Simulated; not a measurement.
# Fe4Si2O8, PBE +U: a self-consistent calculation at fixed positions

Program: an electronic-structure code (development build), plane waves with its own PAW datasets. The cell is a known structure type with other elements put in, at an estimated volume. It was generated, and needn't be a real material.

## Input

Lengths are in Å, energies in eV and positions fractional. Keys for the starting density, mixing and convergence are left out.

```yaml
crystal:
  lattice:
    - [-3.40417774, 3.40417774, 3.14027313]
    - [3.40417774, -3.40417774, 3.14027313]
    - [3.40417774, 3.40417774, -3.14027313]
  atoms:
    - { symbol: Fe, position: [0.375, 0.282, 0.407], spin: 4.0 }
    - { symbol: Fe, position: [0.718, 0.125, 0.093], spin: -4.0 }
    - { symbol: Fe, position: [0.875, 0.968, 0.593], spin: 4.0 }
    - { symbol: Fe, position: [0.032, 0.625, 0.907], spin: -4.0 }
    - { symbol: Si, position: [0.5, 0.5, 0.0], spin: 0.0 }
    - { symbol: Si, position: [0.25, 0.75, 0.5], spin: 0.0 }
    - { symbol: O, position: [0.6266, 0.4455, 0.7969], spin: 0.0 }
    - { symbol: O, position: [0.5545, 0.3514, 0.1811], spin: 0.0 }
    - { symbol: O, position: [0.6486, 0.8297, 0.2031], spin: 0.0 }
    - { symbol: O, position: [0.1703, 0.3734, 0.8189], spin: 0.0 }
    - { symbol: O, position: [0.1234, 0.4203, 0.3189], spin: 0.0 }
    - { symbol: O, position: [0.1955, 0.8766, 0.2969], spin: 0.0 }
    - { symbol: O, position: [0.1014, 0.8045, 0.6811], spin: 0.0 }
    - { symbol: O, position: [0.5797, 0.8986, 0.7031], spin: 0.0 }
kpoints:
  mp_grid: { grid: [4, 4, 4], shift: [0.0, 0.0, 0.0] }
magnetization:
  spin_polarized: true
scf:
  occupations: { method: fermi_dirac, width: 0.0534 }
hamiltonian:
  pseudopotentials: { kind: paw }
  xc: pbe
  hubbard:
    projectors: all-electron-ortho-atomic
    sites: [{ species: Fe, l: d, u_eff: 6.2 }]
basis:
  ecutwfc: 420
```

## Result

- Free energy: -23729.1200 eV per cell, -1694.9371 eV per atom (its zero depends on the PAW datasets)
- Energy extrapolated to zero smearing: -23729.1200 eV per cell
- Valence electrons: 120
- k-points at the start of the run: 18
- Spin: collinear
- Total spin moment of the cell: about 0.0 μB

Electrons near each atom are the smooth valence density's integral over a sphere (radii in Å: Fe 1.40, Si 1.40, O 0.95). The spheres may overlap, only waves up to 11 Å⁻¹ are summed, and the values aren't ionic charges. The spin moments are the program's own, from other spheres that don't overlap.

| Atom | Electrons | Spin moment, μB |
|---|---|---|
| Fe 1 | 16.04 | 3.24 |
| Fe 2 | 16.04 | -3.24 |
| Fe 3 | 16.04 | 3.24 |
| Fe 4 | 16.04 | -3.24 |
| Si 5 | 8.51 | 0.00 |
| Si 6 | 8.51 | 0.00 |
| O 7 | 5.99 | 0.00 |
| O 8 | 5.99 | 0.00 |
| O 9 | 5.99 | 0.00 |
| O 10 | 5.99 | 0.00 |
| O 11 | 5.99 | 0.00 |
| O 12 | 5.99 | 0.00 |
| O 13 | 5.99 | 0.00 |
| O 14 | 5.99 | 0.00 |

Long-wave Fourier components of the smooth valence density, as the integral over the cell of the density times exp(-iG·r), in electrons:

| h k l | d, Å | Re | Im |
|---|---|---|---|
| 0 1 0 | 4.616 | 4.14 | -4.14 |
| 0 1 -1 | 4.616 | 4.14 | 4.14 |
| 1 0 0 | 4.616 | 4.14 | 4.14 |
| 1 0 -1 | 4.616 | 4.14 | -4.14 |
| 1 -1 1 | 3.404 | -26.2 | 0.00 |
| 1 -1 -1 | 3.404 | -26.2 | 0.00 |
| 0 1 1 | 2.740 | -27.3 | -0.98 |
| 0 1 -2 | 2.740 | -0.98 | 27.3 |
| 1 0 1 | 2.740 | -0.98 | 27.3 |
| 1 0 -2 | 2.740 | -27.3 | -0.98 |
| 1 -2 0 | 2.740 | -0.98 | 27.3 |
| 1 -2 1 | 2.740 | -27.3 | -0.98 |
| 2 -1 0 | 2.740 | -27.3 | 0.98 |
| 2 -1 -1 | 2.740 | -0.98 | -27.3 |

This state isn't known to be the ground state.
